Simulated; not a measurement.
# Pr10B4, PBE: a self-consistent calculation at fixed positions

Program: an electronic-structure code (development build), plane waves with its own PAW datasets. The cell is disordered. It was generated, and needn't be a real material.

## Input

Lengths are in Å, energies in eV and positions fractional. Keys for the starting density, mixing and convergence are left out.

```yaml
crystal:
  lattice:
    - [6.702523, 0.445153, 1.59797]
    - [-0.687626, 7.244707, -0.459732]
    - [0.115225, -1.360768, 7.841055]
  atoms:
    - { symbol: Pr, position: [0.686104, 0.84135, 0.437459] }
    - { symbol: Pr, position: [0.428288, 0.821891, 0.916184] }
    - { symbol: Pr, position: [0.055616, 0.504987, 0.809592] }
    - { symbol: Pr, position: [0.514514, 0.145973, 0.255825] }
    - { symbol: Pr, position: [0.619953, 0.524647, 0.09329] }
    - { symbol: Pr, position: [0.768675, 0.130018, 0.796671] }
    - { symbol: B, position: [0.120447, 0.375064, 0.401467] }
    - { symbol: B, position: [0.34697, 0.41316, 0.527086] }
    - { symbol: B, position: [0.415105, 0.4557, 0.849734] }
    - { symbol: B, position: [0.922429, 0.254022, 0.275866] }
    - { symbol: Pr, position: [0.946473, 0.925331, 0.059449] }
    - { symbol: Pr, position: [0.123619, 0.743475, 0.49422] }
    - { symbol: Pr, position: [0.712191, 0.450947, 0.575117] }
    - { symbol: Pr, position: [0.325391, 0.120332, 0.69569] }
kpoints:
  mp_grid: { grid: [3, 3, 3], shift: [0.0, 0.0, 0.0] }
magnetization:
  spin_polarized: false
scf:
  occupations: { method: fermi_dirac }
  lower_state_search: "off"
hamiltonian:
  pseudopotentials: { kind: paw }
  xc: pbe
basis:
  ecutwfc: 420
```

## Result

- Free energy: -69958.5390 eV per cell, -4997.0385 eV per atom (its zero depends on the PAW datasets)
- Energy extrapolated to zero smearing: -69956.7981 eV per cell
- Valence electrons: 142
- k-points at the start of the run: 14
- Spin: not polarised

Electrons near each atom are the smooth valence density's integral over a sphere (radii in Å: Pr 1.40, B 1.15). The spheres may overlap, only waves up to 11 Å⁻¹ are summed, and the values aren't ionic charges.

| Atom | Electrons |
|---|---|
| Pr 1 | 10.61 |
| Pr 2 | 10.57 |
| Pr 3 | 10.63 |
| Pr 4 | 10.53 |
| Pr 5 | 10.54 |
| Pr 6 | 10.60 |
| B 7 | 2.48 |
| B 8 | 2.55 |
| B 9 | 2.59 |
| B 10 | 2.43 |
| Pr 11 | 10.56 |
| Pr 12 | 10.48 |
| Pr 13 | 10.58 |
| Pr 14 | 10.61 |

Long-wave Fourier components of the smooth valence density, as its integral over the cell times exp(-iG·r), in electrons:

| h k l | d, Å | Re | Im |
|---|---|---|---|
| 0 0 1 | 7.536 | -2.58 | 14.7 |
| 0 1 0 | 7.090 | 3.15 | 2.75 |
| 1 0 0 | 6.717 | -10.3 | 13.5 |
| 0 1 -1 | 5.883 | 0.03 | 6.83 |
| 1 0 1 | 5.700 | 8.14 | 8.33 |
| 1 1 0 | 4.907 | -0.43 | 6.28 |
| 1 -1 0 | 4.846 | -7.84 | -8.17 |
| 1 -1 1 | 4.846 | 0.73 | -4.41 |
| 0 1 1 | 4.657 | 9.62 | -3.25 |
| 1 0 -1 | 4.528 | -11.4 | -3.89 |
| 1 1 1 | 4.126 | 16.6 | -7.68 |
| 1 1 -1 | 4.099 | 6.48 | -3.38 |
| 0 0 2 | 3.768 | 4.16 | 2.87 |
| 0 1 -2 | 3.699 | 0.27 | 24.9 |

This state isn't known to be the ground state.
